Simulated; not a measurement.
# Sr2Cu3S2O2Br2N2Hf2, a composed functional: a self-consistent calculation at fixed positions

Program: an electronic-structure code (development build), plane waves with its own PAW datasets. The cell is a stack of two films. It was generated, and needn't be a real material.

## Input

Lengths are in Å, energies in eV and positions fractional. Keys for the starting density, mixing and convergence are left out.

```yaml
crystal:
  lattice:
    - [4.078167, -0.025541, 0.027793]
    - [-0.023776, 3.814204, 0.023537]
    - [0.126935, 0.115482, 17.987855]
  atoms:
    - { symbol: Sr, position: [0.283464, 0.942308, 0.200381] }
    - { symbol: Sr, position: [0.273544, 0.949079, 0.388374] }
    - { symbol: Cu, position: [0.773195, 0.450324, 0.295776] }
    - { symbol: S, position: [0.775955, 0.435154, 0.120762] }
    - { symbol: S, position: [0.767285, 0.449843, 0.468431] }
    - { symbol: Cu, position: [0.770136, 0.959051, 0.038962] }
    - { symbol: Cu, position: [0.272847, 0.439411, 0.040028] }
    - { symbol: O, position: [0.784996, 0.95275, 0.29348] }
    - { symbol: O, position: [0.273186, 0.462488, 0.292704] }
    - { symbol: Br, position: [0.57947, 0.939531, 0.900513] }
    - { symbol: Br, position: [0.077829, 0.450296, 0.587422] }
    - { symbol: "N", position: [0.597535, 0.947789, 0.725048] }
    - { symbol: "N", position: [0.095384, 0.452657, 0.761929] }
    - { symbol: Hf, position: [0.583014, 0.435269, 0.789578] }
    - { symbol: Hf, position: [0.089796, 0.942677, 0.696834] }
kpoints:
  mp_grid: { grid: [5, 5, 1], shift: [0.0, 0.5, 0.0] }
magnetization:
  spin_polarized: false
scf:
  occupations: { method: fermi_dirac, width: 0.0372 }
  lower_state_search: "off"
hamiltonian:
  pseudopotentials: { kind: paw }
  xc: { exchange: r2scan, correlation: pbesol }
basis:
  ecutwfc: 500
```

## Result

- Free energy: -67864.0530 eV per cell, -4524.2702 eV per atom (its zero depends on the PAW datasets)
- Energy extrapolated to zero smearing: -67864.0298 eV per cell
- Valence electrons: 177
- k-points at the start of the run: 13
- Spin: not polarised

Electrons near each atom are the smooth valence density's integral over a sphere (radii in Å: Sr 1.40, Cu 1.40, S 1.32, O 0.95, Br 1.40, N 1.02, Hf 1.40). The spheres may overlap, only waves up to 11 Å⁻¹ are summed, and the values aren't ionic charges.

| Atom | Electrons |
|---|---|
| Sr 1 | 8.09 |
| Sr 2 | 8.07 |
| Cu 3 | 19.01 |
| S 4 | 5.43 |
| S 5 | 5.28 |
| Cu 6 | 18.37 |
| Cu 7 | 18.24 |
| O 8 | 5.73 |
| O 9 | 5.72 |
| Br 10 | 6.19 |
| Br 11 | 6.20 |
| N 12 | 5.09 |
| N 13 | 5.09 |
| Hf 14 | 24.13 |
| Hf 15 | 24.12 |

Long-wave Fourier components of the smooth valence density, as its integral over the cell times exp(-iG·r), in electrons:

| h k l | d, Å | Re | Im |
|---|---|---|---|
| 0 0 1 | 17.985 | 19.2 | 6.86 |
| 0 0 2 | 8.993 | -38.8 | -5.05 |
| 0 0 3 | 5.995 | 41.4 | -40.3 |
| 0 0 4 | 4.496 | 42.4 | -38.3 |
| 1 0 0 | 4.078 | 0.89 | 10.7 |
| 1 0 1 | 3.989 | -6.80 | 3.71 |
| 1 0 -1 | 3.965 | -24.8 | 8.11 |
| 0 1 0 | 3.814 | -9.97 | -5.54 |
| 0 1 1 | 3.740 | -3.97 | 5.11 |
| 1 0 2 | 3.733 | -16.7 | -28.2 |
| 0 1 -1 | 3.721 | 0.47 | -12.0 |
| 1 0 -2 | 3.694 | 18.5 | 15.6 |
| 0 0 5 | 3.597 | -11.4 | -20.6 |
| 0 1 2 | 3.527 | 13.6 | -17.7 |

This state isn't known to be the ground state.
